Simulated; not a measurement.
# Pd4Al4F20, a composed functional: a self-consistent calculation at fixed positions

Program: an electronic-structure code (development build), plane waves with its own PAW datasets. The cell is a slab in vacuum. It was generated, and needn't be a real material.

## Input

Lengths are in Å, energies in eV and positions fractional. Keys for the starting density, mixing and convergence are left out.

```yaml
crystal:
  lattice:
    - [3.61585, 0.0, 0.0]
    - [1.900152, 5.073209, 0.0]
    - [0.0, 0.0, 34.95921786]
  atoms:
    - { symbol: Pd, position: [0.039497, 0.030997, 0.24314045] }
    - { symbol: Pd, position: [0.413542, 0.228856, 0.37898532] }
    - { symbol: Pd, position: [0.799411, 0.425247, 0.51399888] }
    - { symbol: Pd, position: [0.156538, 0.636134, 0.6482685] }
    - { symbol: Al, position: [0.718686, 0.617617, 0.31113269] }
    - { symbol: Al, position: [0.124618, 0.821454, 0.44848885] }
    - { symbol: Al, position: [0.474015, 0.046039, 0.5810157] }
    - { symbol: Al, position: [0.877676, 0.235519, 0.71737034] }
    - { symbol: F, position: [0.5822, 0.922166, 0.3432041] }
    - { symbol: F, position: [0.963453, 0.113942, 0.47807176] }
    - { symbol: F, position: [0.34023, 0.319204, 0.6140256] }
    - { symbol: F, position: [0.701658, 0.526416, 0.75010644] }
    - { symbol: F, position: [0.877747, 0.325969, 0.27583152] }
    - { symbol: F, position: [0.257232, 0.532304, 0.41322731] }
    - { symbol: F, position: [0.629559, 0.746918, 0.54982242] }
    - { symbol: F, position: [0.023829, 0.943189, 0.68316707] }
    - { symbol: F, position: [0.227948, 0.61907, 0.30827851] }
    - { symbol: F, position: [0.58901, 0.826236, 0.44752875] }
    - { symbol: F, position: [0.996762, 0.03537, 0.58236578] }
    - { symbol: F, position: [0.372586, 0.231028, 0.71750364] }
    - { symbol: F, position: [0.618499, 0.86964, 0.26950442] }
    - { symbol: F, position: [0.995678, 0.06134, 0.40507278] }
    - { symbol: F, position: [0.354463, 0.272327, 0.54419063] }
    - { symbol: F, position: [0.758664, 0.47755, 0.67796849] }
    - { symbol: F, position: [0.848645, 0.381688, 0.34910159] }
    - { symbol: F, position: [0.21903, 0.59952, 0.4840485] }
    - { symbol: F, position: [0.632503, 0.795414, 0.62070396] }
    - { symbol: F, position: [0.955706, 0.00967, 0.75685955] }
kpoints:
  mp_grid: { grid: [5, 4, 1], shift: [0.5, 0.5, 0.0] }
magnetization:
  spin_polarized: false
scf:
  occupations: { method: cold, width: 0.0222 }
  lower_state_search: "off"
hamiltonian:
  pseudopotentials: { kind: paw }
  xc: { exchange: pbe, correlation: pbe }
efield:
  axis: 3
  dipole_correction: true
  amplitude: 0.117
basis:
  ecutwfc: 420
```

## Result

- Free energy: -46214.2266 eV per cell, -1650.5081 eV per atom (its zero depends on the PAW datasets)
- Energy extrapolated to zero smearing: -46214.2250 eV per cell
- Valence electrons: 224
- k-points at the start of the run: 10
- Spin: not polarised

Electrons near each atom are the smooth valence density's integral over a sphere (radii in Å: Pd 1.40, Al 1.40, F 0.96). The spheres may overlap, only waves up to 11 Å⁻¹ are summed, and the values aren't ionic charges.

| Atom | Electrons |
|---|---|
| Pd 1 | 17.20 |
| Pd 2 | 17.21 |
| Pd 3 | 17.06 |
| Pd 4 | 17.14 |
| Al 5 | 3.88 |
| Al 6 | 4.71 |
| Al 7 | 4.59 |
| Al 8 | 4.17 |
| F 9 | 6.74 |
| F 10 | 6.77 |
| F 11 | 6.77 |
| F 12 | 6.56 |
| F 13 | 6.79 |
| F 14 | 6.76 |
| F 15 | 6.74 |
| F 16 | 6.72 |
| F 17 | 6.82 |
| F 18 | 6.83 |
| F 19 | 6.83 |
| F 20 | 6.81 |
| F 21 | 6.72 |
| F 22 | 6.71 |
| F 23 | 6.78 |
| F 24 | 6.71 |
| F 25 | 6.76 |
| F 26 | 6.79 |
| F 27 | 6.74 |
| F 28 | 6.58 |

Long-wave Fourier components of the smooth valence density, as its integral over the cell times exp(-iG·r), in electrons:

| h k l | d, Å | Re | Im |
|---|---|---|---|
| 0 0 1 | 34.959 | -129 | -6.59 |
| 0 0 2 | 17.480 | -16.8 | -2.22 |
| 0 0 3 | 11.653 | 37.0 | 7.67 |
| 0 0 4 | 8.740 | 14.4 | 3.41 |
| 0 0 5 | 6.992 | -13.3 | -8.45 |
| 0 0 6 | 5.827 | -9.03 | -7.68 |
| 0 1 0 | 5.073 | -0.45 | -12.2 |
| 0 1 1 | 5.021 | 1.50 | -12.7 |
| 0 1 -1 | 5.021 | 24.3 | 27.1 |
| 0 0 7 | 4.994 | -16.7 | 22.7 |
| 0 1 2 | 4.872 | -2.51 | 5.58 |
| 0 1 -2 | 4.872 | -36.1 | -9.16 |
| 0 1 3 | 4.652 | -13.7 | 11.7 |
| 0 1 -3 | 4.652 | 10.1 | -2.79 |

This state isn't known to be the ground state.
